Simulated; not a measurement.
# ITmO4Bi6Nd2Ag2, revPBE: a self-consistent calculation at fixed positions

Program: an electronic-structure code (development build), plane waves with its own PAW datasets. The cell is a stack of two films. It was generated, and needn't be a real material.

## Input

Lengths are in Å, energies in eV and positions fractional. Keys for the starting density, mixing and convergence are left out.

```yaml
crystal:
  lattice:
    - [4.245133, -0.053159, 0.005663]
    - [0.127558, -10.290845, 0.009949]
    - [0.011715, -0.008577, 8.912088]
  atoms:
    - { symbol: I, position: [0.632043, 0.85943, 0.276854] }
    - { symbol: Tm, position: [0.67329, 0.350662, 0.290898] }
    - { symbol: O, position: [0.216145, 0.206295, 0.296797] }
    - { symbol: O, position: [0.710693, 0.200481, 0.098268] }
    - { symbol: O, position: [0.168337, 0.487822, 0.307667] }
    - { symbol: O, position: [0.688195, 0.486846, 0.093864] }
    - { symbol: Bi, position: [0.197661, 0.083602, 0.109236] }
    - { symbol: Bi, position: [0.128623, 0.601023, 0.110253] }
    - { symbol: Nd, position: [0.942804, 0.194953, 0.564297] }
    - { symbol: Nd, position: [0.462248, 0.672092, 0.844248] }
    - { symbol: Bi, position: [0.94759, 0.598917, 0.56067] }
    - { symbol: Bi, position: [0.474288, 0.301168, 0.854804] }
    - { symbol: Bi, position: [0.479525, 0.434974, 0.578978] }
    - { symbol: Bi, position: [0.952302, 0.432785, 0.847172] }
    - { symbol: Ag, position: [0.473583, 0.937512, 0.55437] }
    - { symbol: Ag, position: [0.955415, 0.947742, 0.837905] }
kpoints:
  mp_grid: { grid: [4, 2, 2], shift: [0.5, 0.5, 0.0] }
magnetization:
  spin_polarized: false
scf:
  occupations: { method: fermi_dirac, width: 0.064 }
  lower_state_search: "off"
hamiltonian:
  pseudopotentials: { kind: paw }
  xc: revpbe
basis:
  ecutwfc: 420
```

## Result

- Free energy: -127017.6913 eV per cell, -7938.6057 eV per atom (its zero depends on the PAW datasets)
- Energy extrapolated to zero smearing: -127017.2904 eV per cell
- Valence electrons: 220
- k-points at the start of the run: 8
- Spin: not polarised

Electrons near each atom are the smooth valence density's integral over a sphere (radii in Å: I 1.40, Tm 1.40, O 0.95, Bi 1.40, Nd 1.40, Ag 1.40). The spheres may overlap, only waves up to 11 Å⁻¹ are summed, and the values aren't ionic charges.

| Atom | Electrons |
|---|---|
| I 1 | 15.09 |
| Tm 2 | 20.98 |
| O 3 | 5.61 |
| O 4 | 5.57 |
| O 5 | 5.61 |
| O 6 | 5.62 |
| Bi 7 | 12.70 |
| Bi 8 | 12.91 |
| Nd 9 | 11.56 |
| Nd 10 | 11.62 |
| Bi 11 | 13.01 |
| Bi 12 | 13.24 |
| Bi 13 | 13.27 |
| Bi 14 | 13.33 |
| Ag 15 | 17.96 |
| Ag 16 | 17.92 |

Long-wave Fourier components of the smooth valence density, as its integral over the cell times exp(-iG·r), in electrons:

| h k l | d, Å | Re | Im |
|---|---|---|---|
| 0 1 0 | 10.288 | -19.3 | -20.5 |
| 0 0 1 | 8.912 | -1.83 | -1.15 |
| 0 1 1 | 6.742 | -12.5 | 1.70 |
| 0 1 -1 | 6.730 | 8.86 | -2.38 |
| 0 2 0 | 5.144 | 23.3 | 26.5 |
| 0 2 1 | 4.459 | -2.52 | -3.80 |
| 0 0 2 | 4.456 | -14.1 | -0.84 |
| 0 2 -1 | 4.452 | -2.10 | -28.9 |
| 1 0 0 | 4.244 | -7.77 | 14.9 |
| 0 1 2 | 4.092 | 7.16 | 2.90 |
| 0 1 -2 | 4.086 | 1.20 | 9.06 |
| 1 1 0 | 3.958 | 5.72 | -4.10 |
| 1 -1 0 | 3.889 | -8.27 | -8.25 |
| 1 0 1 | 3.836 | 22.3 | 2.71 |

This state isn't known to be the ground state.
